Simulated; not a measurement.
# Ge4W, a composed functional: a self-consistent calculation at fixed positions

Program: an electronic-structure code (development build), plane waves with its own PAW datasets. The cell is a known structure type with other elements put in, at an estimated volume. It was generated, and needn't be a real material.

## Input

Lengths are in Å, energies in eV and positions fractional. Keys for the starting density, mixing and convergence are left out.

```yaml
crystal:
  lattice:
    - [0.0, 0.0, 4.08101742]
    - [3.29077299, -3.29077299, 2.04050871]
    - [3.29077299, 3.29077299, -2.04050871]
  atoms:
    - { symbol: Ge, position: [0.4, 0.8, 0.6] }
    - { symbol: Ge, position: [0.2, 0.4, 0.8] }
    - { symbol: Ge, position: [0.6, 0.2, 0.4] }
    - { symbol: Ge, position: [0.8, 0.6, 0.2] }
    - { symbol: W, position: [0.0, 0.0, 0.0] }
kpoints:
  mp_grid: { grid: [5, 4, 4], shift: [0.5, 0.5, 0.5] }
magnetization:
  spin_polarized: false
scf:
  occupations: { method: methfessel_paxton, width: 0.0974 }
  lower_state_search: "off"
hamiltonian:
  pseudopotentials: { kind: paw }
  xc: { exchange: r2scan, correlation: pbesol }
basis:
  ecutwfc: 500
```

## Result

- Free energy: -27638.7759 eV per cell, -5527.7552 eV per atom (its zero depends on the PAW datasets)
- Energy extrapolated to zero smearing: -27638.7766 eV per cell
- Valence electrons: 70
- k-points at the start of the run: 40
- Spin: not polarised

Electrons near each atom are the smooth valence density's integral over a sphere (radii in Å: Ge 1.40, W 1.40). The spheres may overlap, only waves up to 11 Å⁻¹ are summed, and the values aren't ionic charges.

| Atom | Electrons |
|---|---|
| Ge 1 | 12.89 |
| Ge 2 | 12.89 |
| Ge 3 | 12.89 |
| Ge 4 | 12.89 |
| W 5 | 12.13 |

Long-wave Fourier components of the smooth valence density, as its integral over the cell times exp(-iG·r), in electrons:

| h k l | d, Å | Re | Im |
|---|---|---|---|
| 0 0 1 | 4.654 | -1.24 | 0.00 |
| 0 1 0 | 4.654 | -1.24 | 0.00 |
| 1 0 0 | 3.468 | -1.89 | 0.00 |
| 1 0 -1 | 3.468 | -1.89 | 0.00 |
| 1 1 0 | 3.468 | -1.88 | 0.00 |
| 1 1 -1 | 3.468 | -1.90 | 0.00 |
| 0 1 1 | 3.291 | -2.07 | 0.00 |
| 0 1 -1 | 3.291 | -2.07 | 0.00 |
| 1 0 1 | 2.387 | 38.6 | 0.00 |
| 1 0 -2 | 2.387 | -3.08 | 0.00 |
| 1 1 1 | 2.387 | -3.08 | 0.00 |
| 1 1 -2 | 2.387 | 38.6 | 0.00 |
| 1 2 0 | 2.387 | 38.6 | 0.00 |
| 1 2 -1 | 2.387 | -3.08 | 0.00 |

This state isn't known to be the ground state.
